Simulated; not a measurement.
# Tb4Ir4Si4, PBE: a self-consistent calculation at fixed positions

Program: an electronic-structure code (development build), plane waves with its own PAW datasets. The cell is strained, with displaced atoms. It was generated, and needn't be a real material.

## Input

Lengths are in Å, energies in eV and positions fractional. Keys for the starting density, mixing and convergence are left out.

```yaml
crystal:
  lattice:
    - [6.845843, -0.073086, -0.017637]
    - [-0.044841, 4.168229, -0.033654]
    - [-0.019088, -0.059364, 7.315755]
  atoms:
    - { symbol: Tb, position: [0.00836, 0.258023, 0.695263] }
    - { symbol: Tb, position: [0.480056, 0.744269, 0.194538] }
    - { symbol: Tb, position: [0.500006, 0.251914, 0.829388] }
    - { symbol: Tb, position: [0.989188, 0.762344, 0.316928] }
    - { symbol: Ir, position: [0.158411, 0.259544, 0.078541] }
    - { symbol: Ir, position: [0.33023, 0.74947, 0.564855] }
    - { symbol: Ir, position: [0.647788, 0.248886, 0.44066] }
    - { symbol: Ir, position: [0.823416, 0.757361, 0.938778] }
    - { symbol: Si, position: [0.292068, 0.259165, 0.333583] }
    - { symbol: Si, position: [0.231718, 0.762386, 0.826636] }
    - { symbol: Si, position: [0.770091, 0.248969, 0.168687] }
    - { symbol: Si, position: [0.721234, 0.753237, 0.674989] }
kpoints:
  mp_grid: { grid: [3, 4, 3], shift: [0.5, 0.0, 0.0] }
magnetization:
  spin_polarized: false
scf:
  occupations: { method: fermi_dirac }
  lower_state_search: "off"
hamiltonian:
  pseudopotentials: { kind: paw }
  xc: pbe
basis:
  ecutwfc: 420
```

## Result

- Free energy: -90045.4754 eV per cell, -7503.7896 eV per atom (its zero depends on the PAW datasets)
- Energy extrapolated to zero smearing: -90043.9645 eV per cell
- Valence electrons: 160
- k-points at the start of the run: 19
- Spin: not polarised

Electrons near each atom are the smooth valence density's integral over a sphere (radii in Å: Tb 1.40, Ir 1.40, Si 1.40). The spheres may overlap, only waves up to 11 Å⁻¹ are summed, and the values aren't ionic charges.

| Atom | Electrons |
|---|---|
| Tb 1 | 17.08 |
| Tb 2 | 17.17 |
| Tb 3 | 17.11 |
| Tb 4 | 17.08 |
| Ir 5 | 16.23 |
| Ir 6 | 16.30 |
| Ir 7 | 16.18 |
| Ir 8 | 16.25 |
| Si 9 | 4.29 |
| Si 10 | 4.25 |
| Si 11 | 3.94 |
| Si 12 | 4.18 |

Long-wave Fourier components of the smooth valence density, as the integral over the cell of the density times exp(-iG·r), in electrons:

| h k l | d, Å | Re | Im |
|---|---|---|---|
| 0 0 1 | 7.315 | 0.64 | -1.47 |
| 1 0 0 | 6.845 | -2.00 | -2.09 |
| 1 0 -1 | 5.011 | 4.28 | 0.85 |
| 1 0 1 | 4.984 | 1.60 | 1.98 |
| 0 1 0 | 4.167 | -0.33 | 0.01 |
| 0 0 2 | 3.658 | -9.12 | 1.98 |
| 0 1 -1 | 3.646 | -24.3 | -1.49 |
| 0 1 1 | 3.596 | 23.3 | -2.55 |
| 1 -1 0 | 3.594 | 1.38 | 0.95 |
| 1 1 0 | 3.526 | 0.33 | 1.73 |
| 2 0 0 | 3.422 | 24.1 | 1.24 |
| 1 -1 1 | 3.240 | 29.7 | 0.44 |
| 1 0 -2 | 3.233 | 21.5 | 6.36 |
| 1 0 2 | 3.219 | -27.8 | -0.56 |

This state isn't known to be the ground state. Spin polarisation was switched off, and a magnetic state may lie much lower.
